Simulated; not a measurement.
# N2Mg4F2, PBE: a self-consistent calculation at fixed positions

Program: an electronic-structure code (development build), plane waves with its own PAW datasets. The cell matches entry 1528308 of the Crystallography Open Database, at 0.987 times its volume per atom.

## Input

Lengths are in Å, energies in eV and positions fractional. Keys for the starting density, mixing and convergence are left out.

```yaml
crystal:
  lattice:
    - [0.0, 4.167212, 0.0]
    - [4.167212, 0.0, 0.0]
    - [2.083606, 2.083606, -4.998465]
  atoms:
    - { symbol: "N", position: [0.5, 0.5, 0.0] }
    - { symbol: "N", position: [0.25, 0.75, 0.5] }
    - { symbol: Mg, position: [0.1595, 0.1595, 0.681] }
    - { symbol: Mg, position: [0.9095, 0.4095, 0.181] }
    - { symbol: Mg, position: [0.5905, 0.0905, 0.819] }
    - { symbol: Mg, position: [0.8405, 0.8405, 0.319] }
    - { symbol: F, position: [0.0, 0.0, 0.0] }
    - { symbol: F, position: [0.75, 0.25, 0.5] }
kpoints:
  mp_grid: { grid: [5, 5, 4], shift: [0.5, 0.5, 0.0] }
magnetization:
  spin_polarized: false
scf:
  occupations: { method: fermi_dirac }
  lower_state_search: "off"
hamiltonian:
  pseudopotentials: { kind: paw }
  xc: pbe
basis:
  ecutwfc: 420
```

## Result

- Free energy: -10072.3381 eV per cell, -1259.0423 eV per atom (its zero depends on the PAW datasets)
- Energy extrapolated to zero smearing: -10072.3320 eV per cell
- Valence electrons: 64
- k-points at the start of the run: 33
- Spin: not polarised

Electrons near each atom are the smooth valence density's integral over a sphere (radii in Å: N 1.02, Mg 1.40, F 0.96). The spheres may overlap, only waves up to 11 Å⁻¹ are summed, and the values aren't ionic charges.

| Atom | Electrons |
|---|---|
| N 1 | 4.65 |
| N 2 | 4.65 |
| Mg 3 | 10.66 |
| Mg 4 | 10.66 |
| Mg 5 | 10.66 |
| Mg 6 | 10.66 |
| F 7 | 7.00 |
| F 8 | 7.00 |

Long-wave Fourier components of the smooth valence density, as its integral over the cell times exp(-iG·r), in electrons:

| h k l | d, Å | Re | Im |
|---|---|---|---|
| 0 1 0 | 3.846 | 10.1 | -10.1 |
| 0 1 1 | 3.846 | 10.1 | 10.1 |
| 1 0 0 | 3.846 | 10.1 | 10.1 |
| 1 0 1 | 3.846 | 10.1 | -10.1 |
| 0 1 2 | 2.603 | -11.1 | 11.1 |
| 0 1 -1 | 2.603 | -11.1 | -11.1 |
| 1 0 2 | 2.603 | -11.1 | -11.1 |
| 1 0 -1 | 2.603 | -11.1 | 11.1 |
| 1 1 0 | 2.538 | 4.74 | 0.00 |
| 1 1 2 | 2.538 | 4.73 | 0.00 |
| 1 -1 1 | 2.538 | 4.73 | 0.00 |
| 1 -1 -1 | 2.538 | 4.73 | 0.00 |
| 0 0 2 | 2.499 | -1.42 | 0.00 |
| 0 2 1 | 2.084 | 36.3 | 0.00 |

This state isn't known to be the ground state.
